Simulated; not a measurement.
# AsCH5, r2SCAN: a self-consistent calculation at fixed positions

Program: an electronic-structure code (development build), plane waves with its own PAW datasets. The system is an isolated atom, molecule or cluster in a periodic box.

## Input

Lengths are in Å, energies in eV and positions fractional. Keys for the starting density, mixing and convergence are left out.

```yaml
crystal:
  lattice:
    - [11.377572, 0.0, 0.0]
    - [0.0, 10.566162, 0.0]
    - [0.0, 0.0, 10.885664]
  atoms:
    - { symbol: As, position: [0.438670726, 0.444410973, 0.503465177] }
    - { symbol: C, position: [0.566241729, 0.531735701, 0.552678384] }
    - { symbol: H, position: [0.367646917, 0.546712232, 0.474158252] }
    - { symbol: H, position: [0.476230274, 0.395879722, 0.384260346] }
    - { symbol: H, position: [0.632353083, 0.469345396, 0.591879452] }
    - { symbol: H, position: [0.54016546, 0.604120278, 0.615739654] }
    - { symbol: H, position: [0.608487704, 0.580672756, 0.475091596] }
kpoints:
  mp_grid: { grid: [1, 1, 1], shift: [0.0, 0.0, 0.0] }
magnetization:
  spin_polarized: false
scf:
  occupations: { method: gaussian, width: 0.0251 }
  lower_state_search: "off"
hamiltonian:
  pseudopotentials: { kind: paw }
  xc: r2scan
basis:
  ecutwfc: 500
```

## Result

- Free energy: -5195.5137 eV per cell, -742.2162 eV per atom (its zero depends on the PAW datasets)
- Energy extrapolated to zero smearing: -5195.5137 eV per cell
- Valence electrons: 24
- k-points at the start of the run: 1
- Spin: not polarised

Electrons near each atom are the smooth valence density's integral over a sphere (radii in Å: As 1.40, C 1.06, H 0.66). The spheres may overlap, only waves up to 11 Å⁻¹ are summed, and the values aren't ionic charges.

| Atom | Electrons |
|---|---|
| As 1 | 14.96 |
| C 2 | 4.64 |
| H 3 | 0.81 |
| H 4 | 0.75 |
| H 5 | 0.88 |
| H 6 | 0.90 |
| H 7 | 0.87 |

Long-wave Fourier components of the smooth valence density, as its integral over the cell times exp(-iG·r), in electrons:

| h k l | d, Å | Re | Im |
|---|---|---|---|
| 1 0 0 | 11.378 | -20.9 | -3.28 |
| 0 0 1 | 10.886 | -22.3 | 1.81 |
| 0 1 0 | 10.566 | -21.5 | -3.71 |
| 1 0 1 | 7.865 | 18.4 | 1.86 |
| 1 0 -1 | 7.865 | 20.4 | 4.88 |
| 1 1 0 | 7.742 | 16.4 | 6.35 |
| 1 -1 0 | 7.742 | 21.1 | -0.52 |
| 0 1 1 | 7.582 | 19.4 | 1.89 |
| 0 1 -1 | 7.582 | 20.6 | 5.27 |
| 1 1 1 | 6.309 | -13.7 | -5.06 |
| 1 1 -1 | 6.309 | -16.8 | -7.58 |
| 1 -1 1 | 6.309 | -19.4 | 1.88 |
| 1 -1 -1 | 6.309 | -20.0 | -1.25 |
| 2 0 0 | 5.689 | 13.4 | 5.73 |

This state isn't known to be the ground state.
